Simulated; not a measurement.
# Ag2I2, a composed functional: a self-consistent calculation at fixed positions

Program: an electronic-structure code (development build), plane waves with its own PAW datasets. The cell matches entry 1011050 of the Crystallography Open Database, at 0.998 times its volume per atom.

## Input

Lengths are in Å, energies in eV and positions fractional. Keys for the starting density, mixing and convergence are left out.

```yaml
crystal:
  lattice:
    - [4.577415, 0.0, 0.0]
    - [-2.288708, 3.964162, 0.0]
    - [0.0, 0.0, 7.505762]
  atoms:
    - { symbol: Ag, position: [0.3333, 0.6667, 0.0] }
    - { symbol: Ag, position: [0.6666, 0.3333, 0.5] }
    - { symbol: I, position: [0.3333, 0.6667, 0.375] }
    - { symbol: I, position: [0.6666, 0.3333, 0.875] }
kpoints:
  mp_grid: { grid: [5, 5, 3], shift: [0.0, 0.0, 0.0] }
magnetization:
  spin_polarized: false
scf:
  occupations: { method: fermi_dirac, width: 0.0756 }
  lower_state_search: "off"
hamiltonian:
  pseudopotentials: { kind: paw }
  xc: { exchange: r2scan, correlation: pbe }
basis:
  ecutwfc: 500
```

## Result

- Free energy: -30263.5336 eV per cell, -7565.8834 eV per atom (its zero depends on the PAW datasets)
- Energy extrapolated to zero smearing: -30263.5336 eV per cell
- Valence electrons: 72
- k-points at the start of the run: 18
- Spin: not polarised

Electrons near each atom are the smooth valence density's integral over a sphere (radii in Å: Ag 1.40, I 1.40). The spheres may overlap, only waves up to 11 Å⁻¹ are summed, and the values aren't ionic charges.

| Atom | Electrons |
|---|---|
| Ag 1 | 18.00 |
| Ag 2 | 18.00 |
| I 3 | 15.17 |
| I 4 | 15.17 |

Long-wave Fourier components of the smooth valence density, as its integral over the cell times exp(-iG·r), in electrons:

| h k l | d, Å | Re | Im |
|---|---|---|---|
| 0 1 0 | 3.964 | -27.2 | 0.00 |
| 1 0 0 | 3.964 | -27.2 | -0.01 |
| 1 -1 0 | 3.964 | -27.2 | -0.01 |
| 0 0 2 | 3.753 | 28.9 | 23.9 |
| 0 1 1 | 3.505 | 14.0 | 10.2 |
| 0 1 -1 | 3.505 | -14.0 | 10.2 |
| 1 0 1 | 3.505 | -14.0 | -10.2 |
| 1 0 -1 | 3.505 | 14.0 | -10.2 |
| 1 -1 1 | 3.505 | 14.0 | 10.2 |
| 1 -1 -1 | 3.505 | -14.0 | 10.2 |
| 0 1 2 | 2.725 | -11.8 | -9.23 |
| 0 1 -2 | 2.725 | -11.8 | 9.23 |
| 1 0 2 | 2.725 | -11.8 | -9.24 |
| 1 0 -2 | 2.725 | -11.8 | 9.23 |

This state isn't known to be the ground state.
